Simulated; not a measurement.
# LiAl2N6Cl, a composed functional: a self-consistent calculation at fixed positions

Program: an electronic-structure code (development build), plane waves with its own PAW datasets. The cell is a known structure type with other elements put in, at an estimated volume. It was generated, and needn't be a real material.

## Input

Lengths are in Å, energies in eV and positions fractional. Keys for the starting density, mixing and convergence are left out.

```yaml
crystal:
  lattice:
    - [5.128868, 0.0, 0.0]
    - [-2.564434, 4.441734, 0.0]
    - [0.0, 0.0, 7.197158]
  atoms:
    - { symbol: Li, position: [0.0, 0.0, 0.0] }
    - { symbol: Al, position: [0.3333, 0.6667, 0.0] }
    - { symbol: Al, position: [0.6667, 0.3333, 0.0] }
    - { symbol: "N", position: [0.0, 0.63615, 0.1334] }
    - { symbol: "N", position: [0.36385, 0.36385, 0.1334] }
    - { symbol: "N", position: [0.63615, 0.0, 0.1334] }
    - { symbol: "N", position: [0.36385, 0.0, 0.8666] }
    - { symbol: "N", position: [0.63615, 0.63615, 0.8666] }
    - { symbol: "N", position: [0.0, 0.36385, 0.8666] }
    - { symbol: Cl, position: [0.0, 0.0, 0.5] }
kpoints:
  mp_grid: { grid: [4, 4, 3], shift: [0.0, 0.0, 0.5] }
magnetization:
  spin_polarized: false
scf:
  occupations: { method: fermi_dirac }
  lower_state_search: "off"
hamiltonian:
  pseudopotentials: { kind: paw }
  xc:
    exchange: { pbe: { weight: 1.0, kappa: 0.837, mu: 0.2656 } }
    correlation: pbesol
basis:
  ecutwfc: 420
```

## Result

- Free energy: -4704.8219 eV per cell, -470.4822 eV per atom (its zero depends on the PAW datasets)
- Energy extrapolated to zero smearing: -4704.6956 eV per cell
- Valence electrons: 46
- k-points at the start of the run: 17
- Spin: not polarised

Electrons near each atom are the smooth valence density's integral over a sphere (radii in Å: Li 1.40, Al 1.40, N 1.02, Cl 1.28). The spheres may overlap, only waves up to 11 Å⁻¹ are summed, and the values aren't ionic charges.

| Atom | Electrons |
|---|---|
| Li 1 | 3.54 |
| Al 2 | 4.15 |
| Al 3 | 4.15 |
| N 4 | 4.55 |
| N 5 | 4.55 |
| N 6 | 4.55 |
| N 7 | 4.55 |
| N 8 | 4.55 |
| N 9 | 4.55 |
| Cl 10 | 5.87 |

Long-wave Fourier components of the smooth valence density, as its integral over the cell times exp(-iG·r), in electrons:

| h k l | d, Å | Re | Im |
|---|---|---|---|
| 0 0 1 | 7.197 | 19.4 | 0.00 |
| 0 1 0 | 4.442 | 3.33 | 0.00 |
| 1 0 0 | 4.442 | 3.33 | 0.00 |
| 1 -1 0 | 4.442 | 3.33 | 0.00 |
| 0 1 1 | 3.780 | -4.98 | 0.00 |
| 0 1 -1 | 3.780 | -4.98 | 0.00 |
| 1 0 1 | 3.780 | -4.98 | 0.00 |
| 1 0 -1 | 3.780 | -4.98 | 0.00 |
| 1 -1 1 | 3.780 | -4.98 | 0.00 |
| 1 -1 -1 | 3.780 | -4.98 | 0.00 |
| 0 0 2 | 3.599 | 6.00 | 0.00 |
| 0 1 2 | 2.796 | 4.71 | 0.00 |
| 0 1 -2 | 2.796 | 4.71 | 0.00 |
| 1 0 2 | 2.796 | 4.71 | 0.00 |

This state isn't known to be the ground state.
